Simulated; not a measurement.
# ZnCs3F6, r2SCAN with spin-orbit coupling: a self-consistent calculation at fixed positions

Program: an electronic-structure code (development build), plane waves with its own PAW datasets. The cell is a known structure type with other elements put in, at an estimated volume. It was generated, and needn't be a real material.

## Input

Lengths are in Å, energies in eV and positions fractional. Keys for the starting density, mixing and convergence are left out.

```yaml
crystal:
  lattice:
    - [0.0, 6.681153, 0.0]
    - [6.681153, 0.0, 0.0]
    - [3.340576, 3.340576, -4.741776]
  atoms:
    - { symbol: Zn, position: [0.0, 0.0, 0.0] }
    - { symbol: Cs, position: [0.5, 0.5, 0.0] }
    - { symbol: F, position: [0.0, 0.29, 0.0] }
    - { symbol: F, position: [0.29, 0.0, 0.0] }
    - { symbol: F, position: [0.0, 0.71, 0.0] }
    - { symbol: F, position: [0.71, 0.0, 0.0] }
    - { symbol: F, position: [0.21, 0.21, 0.58] }
    - { symbol: F, position: [0.79, 0.79, 0.42] }
    - { symbol: Cs, position: [0.75, 0.25, 0.5] }
    - { symbol: Cs, position: [0.25, 0.75, 0.5] }
kpoints:
  mp_grid: { grid: [4, 4, 4], shift: [0.0, 0.0, 0.0] }
magnetization:
  noncollinear: true
  spin_orbit: true
scf:
  occupations: { method: cold, width: 0.0299 }
hamiltonian:
  pseudopotentials: { kind: paw_fr }
  xc: r2scan
basis:
  ecutwfc: 500
```

## Result

- Free energy: -25208.8045 eV per cell, -2520.8805 eV per atom (its zero depends on the PAW datasets)
- Energy extrapolated to zero smearing: -25208.8044 eV per cell
- Valence electrons: 81
- k-points at the start of the run: 13
- Spin: spinor wavefunctions, with every site's spin moment under 0.01 μB

Electrons near each atom are the smooth valence density's integral over a sphere (radii in Å: Zn 1.40, Cs 1.40, F 0.96). The spheres may overlap, only waves up to 11 Å⁻¹ are summed, and the values aren't ionic charges.

| Atom | Electrons |
|---|---|
| Zn 1 | 12.00 |
| Cs 2 | 6.69 |
| F 3 | 6.70 |
| F 4 | 6.70 |
| F 5 | 6.70 |
| F 6 | 6.70 |
| F 7 | 6.70 |
| F 8 | 6.70 |
| Cs 9 | 6.73 |
| Cs 10 | 6.73 |

Long-wave Fourier components of the smooth valence density, as its integral over the cell times exp(-iG·r), in electrons:

| h k l | d, Å | Re | Im |
|---|---|---|---|
| 0 1 1 | 5.462 | 17.5 | 0.00 |
| 1 0 0 | 5.462 | 17.5 | 0.00 |
| 1 0 1 | 5.462 | 17.5 | 0.00 |
| 0 1 0 | 5.462 | 17.5 | 0.00 |
| 0 0 1 | 4.742 | 18.8 | 0.00 |
| 1 1 1 | 4.724 | 10.8 | 0.00 |
| 1 -1 0 | 4.724 | 10.8 | 0.00 |
| 1 1 2 | 3.347 | 3.60 | 0.00 |
| 1 -1 -1 | 3.347 | 3.60 | 0.00 |
| 1 1 0 | 3.347 | 3.60 | 0.00 |
| 1 -1 1 | 3.347 | 3.60 | 0.00 |
| 0 2 1 | 3.341 | 32.8 | 0.00 |
| 2 0 1 | 3.341 | 32.8 | 0.00 |
| 0 1 2 | 2.857 | 6.04 | 0.00 |

A later search on this cell and these settings reached a state 14 meV per atom lower, so the state above isn't the ground state.
